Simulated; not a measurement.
# Na6C3F, a composed functional: a self-consistent calculation at fixed positions

Program: an electronic-structure code (development build), plane waves with its own PAW datasets. The cell is a crystal's, with a point defect. It was generated, and needn't be a real material.

## Input

Lengths are in Å, energies in eV and positions fractional. Keys for the starting density, mixing and convergence are left out.

```yaml
crystal:
  lattice:
    - [2.946403, 5.059928, 0.031304]
    - [-3.042348, 5.115322, 0.014313]
    - [0.0186, 0.02883, 6.48642]
  atoms:
    - { symbol: Na, position: [0.420234, 0.862839, 0.234776] }
    - { symbol: Na, position: [0.744778, 0.39737, 0.528796] }
    - { symbol: Na, position: [0.851951, 0.730861, 0.873698] }
    - { symbol: Na, position: [0.279094, 0.148112, 0.778998] }
    - { symbol: Na, position: [0.187418, 0.564445, 0.451405] }
    - { symbol: Na, position: [0.590373, 0.246404, 0.123782] }
    - { symbol: C, position: [0.485581, 0.528495, 0.325572] }
    - { symbol: C, position: [0.975333, 0.486211, 0.662827] }
    - { symbol: C, position: [0.506924, 0.998948, 0.014501] }
    - { symbol: F, position: [0.001334, 0.342554, 0.177245] }
kpoints:
  mp_grid: { grid: [4, 4, 3], shift: [0.5, 0.0, 0.0] }
magnetization:
  spin_polarized: false
scf:
  occupations: { method: gaussian, width: 0.0667 }
  lower_state_search: "off"
hamiltonian:
  pseudopotentials: { kind: paw }
  xc: { exchange: { rpbe: 0.57, pbe: 0.43 }, correlation: pbe }
basis:
  ecutwfc: 420
```

## Result

- Free energy: -10468.6007 eV per cell, -1046.8601 eV per atom (its zero depends on the PAW datasets)
- Energy extrapolated to zero smearing: -10468.5911 eV per cell
- Valence electrons: 73
- k-points at the start of the run: 24
- Spin: not polarised

Electrons near each atom are the smooth valence density's integral over a sphere (radii in Å: Na 1.40, C 1.06, F 0.96). The spheres may overlap, only waves up to 11 Å⁻¹ are summed, and the values aren't ionic charges.

| Atom | Electrons |
|---|---|
| Na 1 | 9.13 |
| Na 2 | 9.11 |
| Na 3 | 8.90 |
| Na 4 | 8.84 |
| Na 5 | 8.99 |
| Na 6 | 8.98 |
| C 7 | 3.55 |
| C 8 | 3.50 |
| C 9 | 3.52 |
| F 10 | 6.61 |

Long-wave Fourier components of the smooth valence density, as its integral over the cell times exp(-iG·r), in electrons:

| h k l | d, Å | Re | Im |
|---|---|---|---|
| 0 0 1 | 6.486 | 1.09 | -7.59 |
| 0 1 0 | 5.203 | -11.7 | -7.21 |
| 1 0 0 | 5.119 | -4.47 | -0.04 |
| 1 1 0 | 5.087 | -13.6 | -5.39 |
| 0 1 -1 | 4.059 | 19.1 | -4.20 |
| 0 1 1 | 4.058 | 16.4 | 1.13 |
| 1 0 1 | 4.037 | -7.12 | 16.4 |
| 1 1 1 | 4.020 | -15.4 | -10.8 |
| 1 0 -1 | 4.000 | -3.27 | -7.27 |
| 1 1 -1 | 3.985 | -9.07 | 16.1 |
| 0 0 2 | 3.243 | -4.79 | -2.68 |
| 1 -1 0 | 2.994 | -14.6 | -8.00 |
| 1 2 0 | 2.975 | -12.5 | -9.51 |
| 2 1 0 | 2.927 | -9.97 | 8.09 |

This state isn't known to be the ground state.
